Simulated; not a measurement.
# Yb2Ni2Al4, PBE: a self-consistent calculation at fixed positions

Program: an electronic-structure code (development build), plane waves with its own PAW datasets. The cell is strained, with displaced atoms. It was generated, and needn't be a real material.

## Input

Lengths are in Å, energies in eV and positions fractional. Keys for the starting density, mixing and convergence are left out.

```yaml
crystal:
  lattice:
    - [4.08116, -0.051912, -0.043112]
    - [2.104112, -5.013329, -0.0237]
    - [0.072817, -0.002958, -6.706908]
  atoms:
    - { symbol: Yb, position: [0.445961, 0.105937, 0.764656] }
    - { symbol: Yb, position: [0.540275, 0.891696, 0.230607] }
    - { symbol: Ni, position: [0.738662, 0.579461, 0.778917] }
    - { symbol: Ni, position: [0.315607, 0.435691, 0.258417] }
    - { symbol: Al, position: [0.117025, 0.681261, 0.963514] }
    - { symbol: Al, position: [0.83568, 0.350173, 0.408903] }
    - { symbol: Al, position: [0.824945, 0.299548, 0.061321] }
    - { symbol: Al, position: [0.249158, 0.640854, 0.508525] }
kpoints:
  mp_grid: { grid: [5, 4, 3], shift: [0.5, 0.5, 0.5] }
magnetization:
  spin_polarized: false
scf:
  occupations: { method: fermi_dirac }
  lower_state_search: "off"
hamiltonian:
  pseudopotentials: { kind: paw }
  xc: pbe
basis:
  ecutwfc: 420
```

## Result

- Free energy: -41421.3162 eV per cell, -5177.6645 eV per atom (its zero depends on the PAW datasets)
- Energy extrapolated to zero smearing: -41421.1692 eV per cell
- Valence electrons: 96
- k-points at the start of the run: 30
- Spin: not polarised

Electrons near each atom are the smooth valence density's integral over a sphere (radii in Å: Yb 1.40, Ni 1.38, Al 1.40). The spheres may overlap, only waves up to 11 Å⁻¹ are summed, and the values aren't ionic charges.

| Atom | Electrons |
|---|---|
| Yb 1 | 22.11 |
| Yb 2 | 22.20 |
| Ni 3 | 17.85 |
| Ni 4 | 18.39 |
| Al 5 | 2.40 |
| Al 6 | 2.56 |
| Al 7 | 2.47 |
| Al 8 | 2.72 |

Long-wave Fourier components of the smooth valence density, as its integral over the cell times exp(-iG·r), in electrons:

| h k l | d, Å | Re | Im |
|---|---|---|---|
| 0 0 1 | 6.706 | 6.99 | -1.66 |
| 0 1 0 | 4.986 | -0.51 | 1.49 |
| 0 1 1 | 4.002 | 11.1 | 3.39 |
| 0 1 -1 | 4.000 | -6.96 | 0.45 |
| 1 1 0 | 3.810 | -38.1 | -0.44 |
| 1 0 0 | 3.743 | -40.4 | -0.19 |
| 0 0 2 | 3.353 | -59.5 | 6.15 |
| 1 1 1 | 3.342 | 8.92 | -10.2 |
| 1 0 1 | 3.295 | -19.1 | 8.59 |
| 1 1 -1 | 3.284 | -18.3 | 3.81 |
| 1 0 -1 | 3.241 | 13.3 | -1.27 |
| 0 1 2 | 2.783 | 0.65 | -6.92 |
| 0 1 -2 | 2.782 | -4.04 | 5.72 |
| 1 2 0 | 2.610 | -0.80 | -5.01 |

This state isn't known to be the ground state.
